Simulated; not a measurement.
# S2O8Co2, PBE: a self-consistent calculation at fixed positions

Program: an electronic-structure code (development build), plane waves with its own PAW datasets. The cell matches entry 2310569 of the Crystallography Open Database, at 1.000 times its volume per atom.

## Input

Lengths are in Å, energies in eV and positions fractional. Keys for the starting density, mixing and convergence are left out.

```yaml
crystal:
  lattice:
    - [8.67141609, 0.0, 0.0]
    - [0.0, 6.70109433, 0.0]
    - [-0.52956648, 0.0, 4.721171]
  atoms:
    - { symbol: S, position: [0.32, 0.25, 0.98] }
    - { symbol: S, position: [0.68, 0.75, 0.02] }
    - { symbol: O, position: [0.38, 0.25, 0.71] }
    - { symbol: O, position: [0.62, 0.75, 0.29] }
    - { symbol: Co, position: [0.0, 0.0, 0.0] }
    - { symbol: Co, position: [0.0, 0.5, 0.0] }
    - { symbol: O, position: [0.15, 0.25, 0.92] }
    - { symbol: O, position: [0.85, 0.75, 0.08] }
    - { symbol: O, position: [0.38, 0.07, 0.12] }
    - { symbol: O, position: [0.62, 0.57, 0.88] }
    - { symbol: O, position: [0.62, 0.93, 0.88] }
    - { symbol: O, position: [0.38, 0.43, 0.12] }
kpoints:
  mp_grid: { grid: [2, 3, 4], shift: [0.0, 0.5, 0.5] }
magnetization:
  spin_polarized: true
scf:
  occupations: { method: gaussian, width: 0.0286 }
hamiltonian:
  pseudopotentials: { kind: paw }
  xc: pbe
basis:
  ecutwfc: 420
```

## Result

- Free energy: -16579.5336 eV per cell, -1381.6278 eV per atom (its zero depends on the PAW datasets)
- Energy extrapolated to zero smearing: -16579.5322 eV per cell
- Valence electrons: 94
- k-points at the start of the run: 8
- Spin: collinear
- Total spin moment of the cell: about 6.0 μB

Electrons near each atom are the smooth valence density's integral over a sphere (radii in Å: S 1.32, O 0.95, Co 1.39). The spheres may overlap, only waves up to 11 Å⁻¹ are summed, and the values aren't ionic charges. The spin moments are the program's own, from other spheres that don't overlap.

| Atom | Electrons | Spin moment, μB |
|---|---|---|
| S 1 | 10.76 | -0.01 |
| S 2 | 10.76 | -0.01 |
| O 3 | 5.87 | 0.25 |
| O 4 | 5.87 | 0.25 |
| Co 5 | 15.77 | 2.00 |
| Co 6 | 15.77 | 2.00 |
| O 7 | 5.94 | 0.02 |
| O 8 | 5.94 | 0.02 |
| O 9 | 5.86 | 0.18 |
| O 10 | 5.86 | 0.18 |
| O 11 | 5.86 | 0.18 |
| O 12 | 5.86 | 0.18 |

Long-wave Fourier components of the smooth valence density, as the integral over the cell of the density times exp(-iG·r), in electrons:

| h k l | d, Å | Re | Im |
|---|---|---|---|
| 1 0 0 | 8.617 | 8.67 | 0.00 |
| 1 1 0 | 5.290 | -30.4 | 0.00 |
| 1 -1 0 | 5.290 | 30.4 | 0.00 |
| 0 0 1 | 4.721 | 59.1 | 0.00 |
| 1 0 -1 | 4.350 | 19.9 | 0.00 |
| 2 0 0 | 4.309 | 22.7 | 0.00 |
| 1 0 1 | 3.959 | 23.3 | 0.00 |
| 0 1 1 | 3.860 | 9.52 | 0.00 |
| 0 1 -1 | 3.860 | -9.52 | 0.00 |
| 1 1 -1 | 3.649 | -14.5 | 0.00 |
| 1 -1 -1 | 3.649 | 14.5 | 0.00 |
| 2 1 0 | 3.624 | 13.2 | 0.00 |
| 2 -1 0 | 3.624 | -13.2 | 0.00 |
| 1 1 1 | 3.408 | -14.4 | 0.00 |

This state isn't known to be the ground state.
